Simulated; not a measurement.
# Fe3As3Au3, a composed functional: a self-consistent calculation at fixed positions

Program: an electronic-structure code (development build), plane waves with its own PAW datasets. The cell is a known structure type with other elements put in, at an estimated volume. It was generated, and needn't be a real material.

## Input

Lengths are in Å, energies in eV and positions fractional. Keys for the starting density, mixing and convergence are left out.

```yaml
crystal:
  lattice:
    - [6.42225927, 0.0, 0.0]
    - [-3.21113013, 5.56184274, 0.0]
    - [0.0, 0.0, 3.63411867]
  atoms:
    - { symbol: Fe, position: [0.2557, 0.0, 0.0] }
    - { symbol: Fe, position: [0.7443, 0.7443, 0.0] }
    - { symbol: Fe, position: [0.0, 0.2557, 0.0] }
    - { symbol: As, position: [0.3333, 0.6667, 0.0] }
    - { symbol: As, position: [0.6667, 0.3333, 0.0] }
    - { symbol: As, position: [0.0, 0.0, 0.5] }
    - { symbol: Au, position: [0.59, 0.0, 0.5] }
    - { symbol: Au, position: [0.41, 0.41, 0.5] }
    - { symbol: Au, position: [0.0, 0.59, 0.5] }
kpoints:
  mp_grid: { grid: [3, 3, 5], shift: [0.0, 0.0, 0.0] }
magnetization:
  spin_polarized: false
scf:
  occupations: { method: fermi_dirac, width: 0.0176 }
  lower_state_search: "off"
hamiltonian:
  pseudopotentials: { kind: paw }
  xc: { exchange: r2scan, correlation: pbe }
basis:
  ecutwfc: 500
```

## Result

- Free energy: -67529.1926 eV per cell, -7503.2436 eV per atom (its zero depends on the PAW datasets)
- Energy extrapolated to zero smearing: -67529.1890 eV per cell
- Valence electrons: 150
- k-points at the start of the run: 12
- Spin: not polarised

Electrons near each atom are the smooth valence density's integral over a sphere (radii in Å: Fe 1.40, As 1.40, Au 1.40). The spheres may overlap, only waves up to 11 Å⁻¹ are summed, and the values aren't ionic charges.

| Atom | Electrons |
|---|---|
| Fe 1 | 15.90 |
| Fe 2 | 15.90 |
| Fe 3 | 15.90 |
| As 4 | 14.50 |
| As 5 | 14.50 |
| As 6 | 14.62 |
| Au 7 | 18.01 |
| Au 8 | 18.01 |
| Au 9 | 18.01 |

Long-wave Fourier components of the smooth valence density, as its integral over the cell times exp(-iG·r), in electrons:

| h k l | d, Å | Re | Im |
|---|---|---|---|
| 0 1 0 | 5.562 | 2.13 | 0.00 |
| 1 0 0 | 5.562 | 2.13 | 0.00 |
| 1 -1 0 | 5.562 | 2.11 | 0.00 |
| 0 0 1 | 3.634 | 8.59 | 0.00 |
| 1 1 0 | 3.211 | 2.95 | -0.25 |
| 1 -2 0 | 3.211 | 2.95 | -0.25 |
| 2 -1 0 | 3.211 | 2.95 | 0.25 |
| 0 1 1 | 3.042 | -1.33 | 0.00 |
| 0 1 -1 | 3.042 | -1.33 | 0.00 |
| 1 0 1 | 3.042 | -1.33 | 0.00 |
| 1 0 -1 | 3.042 | -1.33 | 0.00 |
| 1 -1 1 | 3.042 | -1.34 | 0.00 |
| 1 -1 -1 | 3.042 | -1.34 | 0.00 |
| 0 2 0 | 2.781 | 9.37 | 0.00 |

This state isn't known to be the ground state.
